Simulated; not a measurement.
# AgCrF6, r2SCAN: a self-consistent calculation at fixed positions

Program: an electronic-structure code (development build), plane waves with its own PAW datasets. The cell is a known structure type with other elements put in, then strained and with its atoms displaced. It was generated, and needn't be a real material.

## Input

Lengths are in Å, energies in eV and positions fractional. Keys for the starting density, mixing and convergence are left out.

```yaml
crystal:
  lattice:
    - [2.689438, 4.672536, 0.100526]
    - [-2.508914, 4.568311, 0.041497]
    - [-0.006294, -3.005437, 4.442981]
  atoms:
    - { symbol: Ag, position: [0.481096, 0.495959, 0.470443] }
    - { symbol: Cr, position: [0.028327, 0.001607, 0.030201] }
    - { symbol: F, position: [0.181872, 0.624901, 0.754377] }
    - { symbol: F, position: [0.932015, 0.203984, 0.762426] }
    - { symbol: F, position: [0.654864, 0.915781, 0.807917] }
    - { symbol: F, position: [0.770353, 0.364486, 0.213825] }
    - { symbol: F, position: [0.080252, 0.795201, 0.224808] }
    - { symbol: F, position: [0.334276, 0.094405, 0.207337] }
kpoints:
  mp_grid: { grid: [4, 4, 4], shift: [0.0, 0.5, 0.0] }
magnetization:
  spin_polarized: false
scf:
  occupations: { method: gaussian, width: 0.1059 }
  lower_state_search: "off"
hamiltonian:
  pseudopotentials: { kind: paw }
  xc: r2scan
basis:
  ecutwfc: 500
```

## Result

- Free energy: -15843.7196 eV per cell, -1980.4649 eV per atom (its zero depends on the PAW datasets)
- Energy extrapolated to zero smearing: -15843.6804 eV per cell
- Valence electrons: 75
- k-points at the start of the run: 32
- Spin: not polarised

Electrons near each atom are the smooth valence density's integral over a sphere (radii in Å: Ag 1.40, Cr 1.40, F 0.96). The spheres may overlap, only waves up to 11 Å⁻¹ are summed, and the values aren't ionic charges.

| Atom | Electrons |
|---|---|
| Ag 1 | 17.84 |
| Cr 2 | 15.87 |
| F 3 | 6.69 |
| F 4 | 6.69 |
| F 5 | 6.69 |
| F 6 | 6.73 |
| F 7 | 6.78 |
| F 8 | 6.79 |

Long-wave Fourier components of the smooth valence density, as its integral over the cell times exp(-iG·r), in electrons:

| h k l | d, Å | Re | Im |
|---|---|---|---|
| 0 0 1 | 4.488 | 2.66 | -4.64 |
| 1 0 0 | 4.405 | 3.45 | -3.77 |
| 1 1 -1 | 4.325 | 0.64 | 2.36 |
| 0 1 0 | 4.223 | 1.21 | -1.11 |
| 1 1 0 | 3.864 | 28.0 | 0.98 |
| 1 0 -1 | 3.739 | 27.6 | -1.27 |
| 0 1 -1 | 3.721 | 29.9 | -0.52 |
| 1 0 1 | 2.764 | 15.7 | 3.15 |
| 2 1 -1 | 2.694 | 6.98 | -1.47 |
| 1 1 -2 | 2.680 | 18.2 | 1.04 |
| 0 1 1 | 2.680 | 18.9 | 0.32 |
| 1 2 -1 | 2.603 | 2.94 | 0.02 |
| 1 -1 0 | 2.597 | 8.73 | -1.23 |
| 1 1 1 | 2.358 | -8.64 | -7.95 |

This state isn't known to be the ground state.
